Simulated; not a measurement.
# Al10Ti10, PBE: a self-consistent calculation at fixed positions

Program: an electronic-structure code (development build), plane waves with its own PAW datasets. The cell is a slab in vacuum. It was generated, and needn't be a real material.

## Input

Lengths are in Å, energies in eV and positions fractional. Keys for the starting density, mixing and convergence are left out.

```yaml
crystal:
  lattice:
    - [4.151163, 0.0, 0.0]
    - [-0.029208, 4.096913, 0.0]
    - [0.0, 0.0, 30.208461]
  atoms:
    - { symbol: Al, position: [0.465591, 0.562834, 0.033679] }
    - { symbol: Al, position: [0.450117, 0.476182, 0.16733] }
    - { symbol: Al, position: [0.474188, 0.48101, 0.307435] }
    - { symbol: Al, position: [0.419588, 0.43044, 0.442681] }
    - { symbol: Al, position: [0.416976, 0.444635, 0.574429] }
    - { symbol: Al, position: [0.514122, 0.897959, 0.106667] }
    - { symbol: Al, position: [0.47023, 0.006673, 0.245122] }
    - { symbol: Al, position: [0.450213, 0.048753, 0.380312] }
    - { symbol: Al, position: [0.383247, 0.062024, 0.5061] }
    - { symbol: Al, position: [0.394051, 0.971027, 0.650489] }
    - { symbol: Ti, position: [0.056025, 0.986494, 0.031815] }
    - { symbol: Ti, position: [0.026193, 0.017813, 0.169732] }
    - { symbol: Ti, position: [0.952087, 0.113452, 0.30827] }
    - { symbol: Ti, position: [0.009981, 0.019653, 0.440868] }
    - { symbol: Ti, position: [0.878848, 0.03729, 0.577032] }
    - { symbol: Ti, position: [0.957541, 0.498567, 0.111457] }
    - { symbol: Ti, position: [0.049257, 0.498138, 0.229128] }
    - { symbol: Ti, position: [0.979535, 0.478525, 0.390476] }
    - { symbol: Ti, position: [0.975245, 0.521997, 0.508901] }
    - { symbol: Ti, position: [0.866884, 0.529264, 0.650622] }
kpoints:
  mp_grid: { grid: [4, 5, 1], shift: [0.5, 0.0, 0.0] }
magnetization:
  spin_polarized: false
scf:
  occupations: { method: fermi_dirac }
  lower_state_search: "off"
hamiltonian:
  pseudopotentials: { kind: paw }
  xc: pbe
basis:
  ecutwfc: 420
```

## Result

- Free energy: -30368.7673 eV per cell, -1518.4384 eV per atom (its zero depends on the PAW datasets)
- Energy extrapolated to zero smearing: -30368.4062 eV per cell
- Valence electrons: 150
- k-points at the start of the run: 10
- Spin: not polarised

Electrons near each atom are the smooth valence density's integral over a sphere (radii in Å: Al 1.40, Ti 1.40). The spheres may overlap, only waves up to 11 Å⁻¹ are summed, and the values aren't ionic charges.

| Atom | Electrons |
|---|---|
| Al 1 | 2.07 |
| Al 2 | 2.42 |
| Al 3 | 2.17 |
| Al 4 | 2.61 |
| Al 5 | 2.18 |
| Al 6 | 2.30 |
| Al 7 | 2.15 |
| Al 8 | 2.27 |
| Al 9 | 2.39 |
| Al 10 | 1.95 |
| Ti 11 | 10.61 |
| Ti 12 | 11.03 |
| Ti 13 | 10.83 |
| Ti 14 | 11.27 |
| Ti 15 | 10.80 |
| Ti 16 | 10.96 |
| Ti 17 | 10.92 |
| Ti 18 | 11.10 |
| Ti 19 | 10.90 |
| Ti 20 | 10.58 |

Long-wave Fourier components of the smooth valence density, as its integral over the cell times exp(-iG·r), in electrons:

| h k l | d, Å | Re | Im |
|---|---|---|---|
| 0 0 1 | 30.209 | -32.4 | -49.4 |
| 0 0 2 | 15.104 | 14.7 | -29.0 |
| 0 0 3 | 10.069 | -3.06 | -4.29 |
| 0 0 4 | 7.552 | -9.40 | 0.58 |
| 0 0 5 | 6.042 | 8.66 | -12.0 |
| 0 0 6 | 5.035 | 4.07 | -0.44 |
| 0 0 7 | 4.316 | 3.53 | -2.11 |
| 1 0 0 | 4.151 | 70.8 | 7.87 |
| 1 0 1 | 4.112 | -23.2 | -39.6 |
| 1 0 -1 | 4.112 | -5.51 | 16.0 |
| 0 1 0 | 4.097 | -2.52 | -8.78 |
| 0 1 1 | 4.060 | -2.15 | 5.26 |
| 0 1 -1 | 4.060 | 14.3 | 8.21 |
| 1 0 2 | 4.003 | 15.2 | -10.3 |

This state isn't known to be the ground state.
